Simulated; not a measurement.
# F12Ag2Sn2, LDA: a self-consistent calculation at fixed positions

Program: an electronic-structure code (development build), plane waves with its own PAW datasets. The cell is a slab in vacuum. It was generated, and needn't be a real material.

## Input

Lengths are in Å, energies in eV and positions fractional. Keys for the starting density, mixing and convergence are left out.

```yaml
crystal:
  lattice:
    - [5.304151, 0.0, 0.0]
    - [0.496855, 6.038595, 0.0]
    - [0.0, 0.0, 17.281252]
  atoms:
    - { symbol: F, position: [0.74184, 0.807638, 0.044367] }
    - { symbol: F, position: [0.187279, 0.26886, 0.256542] }
    - { symbol: F, position: [0.470682, 0.338743, 0.030473] }
    - { symbol: F, position: [0.948996, 0.773129, 0.253769] }
    - { symbol: F, position: [0.126564, 0.956029, 0.124123] }
    - { symbol: F, position: [0.595682, 0.375734, 0.325318] }
    - { symbol: F, position: [0.546486, 0.640398, 0.170895] }
    - { symbol: F, position: [0.059198, 0.06396, 0.387292] }
    - { symbol: F, position: [0.659503, 0.112981, 0.168312] }
    - { symbol: F, position: [0.14011, 0.528976, 0.381653] }
    - { symbol: F, position: [0.014573, 0.545694, 0.116131] }
    - { symbol: F, position: [0.478863, 0.937171, 0.335408] }
    - { symbol: Ag, position: [0.369538, 0.307954, 0.149072] }
    - { symbol: Ag, position: [0.802175, 0.711808, 0.357747] }
    - { symbol: Sn, position: [0.825088, 0.807294, 0.147163] }
    - { symbol: Sn, position: [0.29203, 0.22428, 0.355494] }
kpoints:
  mp_grid: { grid: [4, 3, 1], shift: [0.5, 0.0, 0.0] }
magnetization:
  spin_polarized: false
scf:
  occupations: { method: fermi_dirac }
hamiltonian:
  pseudopotentials: { kind: paw }
  xc: lda
basis:
  ecutwfc: 420
```

## Result

- Free energy: -36191.1180 eV per cell, -2261.9449 eV per atom (its zero depends on the PAW datasets)
- Energy extrapolated to zero smearing: -36190.9874 eV per cell
- Valence electrons: 150
- k-points at the start of the run: 6
- Spin: not polarised

Electrons near each atom are the smooth valence density's integral over a sphere (radii in Å: F 0.96, Ag 1.40, Sn 1.40). The spheres may overlap, only waves up to 11 Å⁻¹ are summed, and the values aren't ionic charges.

| Atom | Electrons |
|---|---|
| F 1 | 6.71 |
| F 2 | 6.79 |
| F 3 | 6.45 |
| F 4 | 6.74 |
| F 5 | 6.68 |
| F 6 | 6.65 |
| F 7 | 6.72 |
| F 8 | 6.81 |
| F 9 | 6.74 |
| F 10 | 6.70 |
| F 11 | 6.70 |
| F 12 | 6.70 |
| Ag 13 | 17.99 |
| Ag 14 | 18.06 |
| Sn 15 | 13.48 |
| Sn 16 | 13.60 |

Long-wave Fourier components of the smooth valence density, as its integral over the cell times exp(-iG·r), in electrons:

| h k l | d, Å | Re | Im |
|---|---|---|---|
| 0 0 1 | 17.281 | 12.3 | -111 |
| 0 0 2 | 8.641 | -29.2 | -4.79 |
| 0 1 0 | 6.039 | -3.17 | 1.96 |
| 0 0 3 | 5.760 | 9.61 | -36.2 |
| 0 1 1 | 5.701 | -0.39 | 1.01 |
| 0 1 -1 | 5.701 | -2.39 | -1.99 |
| 1 0 0 | 5.286 | -1.87 | 1.73 |
| 1 0 1 | 5.055 | -10.4 | 5.34 |
| 1 0 -1 | 5.055 | -10.3 | 4.87 |
| 0 1 2 | 4.950 | -1.94 | 1.83 |
| 0 1 -2 | 4.950 | -0.08 | 1.87 |
| 1 0 2 | 4.509 | 2.85 | 9.99 |
| 1 0 -2 | 4.509 | -2.45 | -6.19 |
| 0 0 4 | 4.320 | -59.4 | -7.35 |

This state isn't known to be the ground state.
